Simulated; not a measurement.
# Sn2H2Ge2Ga2, PBE: a self-consistent calculation at fixed positions

Program: an electronic-structure code (development build), plane waves with its own PAW datasets. The cell is a known structure type with other elements put in, then strained and with its atoms displaced. It was generated, and needn't be a real material.

## Input

Lengths are in Å, energies in eV and positions fractional. Keys for the starting density, mixing and convergence are left out.

```yaml
crystal:
  lattice:
    - [4.19346, 0.032695, 0.025932]
    - [0.032695, 4.218228, 0.093275]
    - [0.04965, 0.178586, 7.937584]
  atoms:
    - { symbol: Sn, position: [0.230669, 0.238815, 0.681502] }
    - { symbol: Sn, position: [0.753697, 0.753397, 0.320341] }
    - { symbol: H, position: [0.251779, 0.767007, 0.499904] }
    - { symbol: H, position: [0.762858, 0.260306, 0.497809] }
    - { symbol: Ge, position: [0.226498, 0.239061, 0.161657] }
    - { symbol: Ge, position: [0.702326, 0.743947, 0.840202] }
    - { symbol: Ga, position: [0.738153, 0.249707, 0.995666] }
    - { symbol: Ga, position: [0.246668, 0.72766, 0.985973] }
kpoints:
  mp_grid: { grid: [4, 4, 3], shift: [0.0, 0.0, 0.5] }
magnetization:
  spin_polarized: false
scf:
  occupations: { method: fermi_dirac }
  lower_state_search: "off"
hamiltonian:
  pseudopotentials: { kind: paw }
  xc: pbe
basis:
  ecutwfc: 420
```

## Result

- Free energy: -28232.0620 eV per cell, -3529.0078 eV per atom (its zero depends on the PAW datasets)
- Energy extrapolated to zero smearing: -28232.0200 eV per cell
- Valence electrons: 84
- k-points at the start of the run: 26
- Spin: not polarised

Electrons near each atom are the smooth valence density's integral over a sphere (radii in Å: Sn 1.40, H 0.66, Ge 1.40, Ga 1.40). The spheres may overlap, only waves up to 11 Å⁻¹ are summed, and the values aren't ionic charges.

| Atom | Electrons |
|---|---|
| Sn 1 | 11.98 |
| Sn 2 | 11.97 |
| H 3 | 0.55 |
| H 4 | 0.55 |
| Ge 5 | 13.13 |
| Ge 6 | 13.28 |
| Ga 7 | 12.34 |
| Ga 8 | 12.41 |

Long-wave Fourier components of the smooth valence density, as its integral over the cell times exp(-iG·r), in electrons:

| h k l | d, Å | Re | Im |
|---|---|---|---|
| 0 0 1 | 7.931 | 25.6 | 1.37 |
| 0 1 0 | 4.215 | -0.13 | -0.06 |
| 1 0 0 | 4.193 | -0.71 | -0.33 |
| 0 0 2 | 3.966 | -0.23 | 2.66 |
| 0 1 1 | 3.792 | -3.33 | -0.81 |
| 1 0 1 | 3.725 | -2.12 | -3.42 |
| 1 0 -1 | 3.689 | -1.94 | 3.01 |
| 0 1 -1 | 3.655 | 0.21 | 0.56 |
| 1 1 0 | 2.995 | -15.2 | -4.52 |
| 0 1 2 | 2.954 | -32.3 | -1.33 |
| 1 -1 0 | 2.950 | 15.5 | 4.02 |
| 1 0 2 | 2.898 | -28.1 | -3.87 |
| 1 0 -2 | 2.864 | 26.6 | 4.90 |
| 1 1 1 | 2.840 | 15.3 | 1.37 |

This state isn't known to be the ground state.
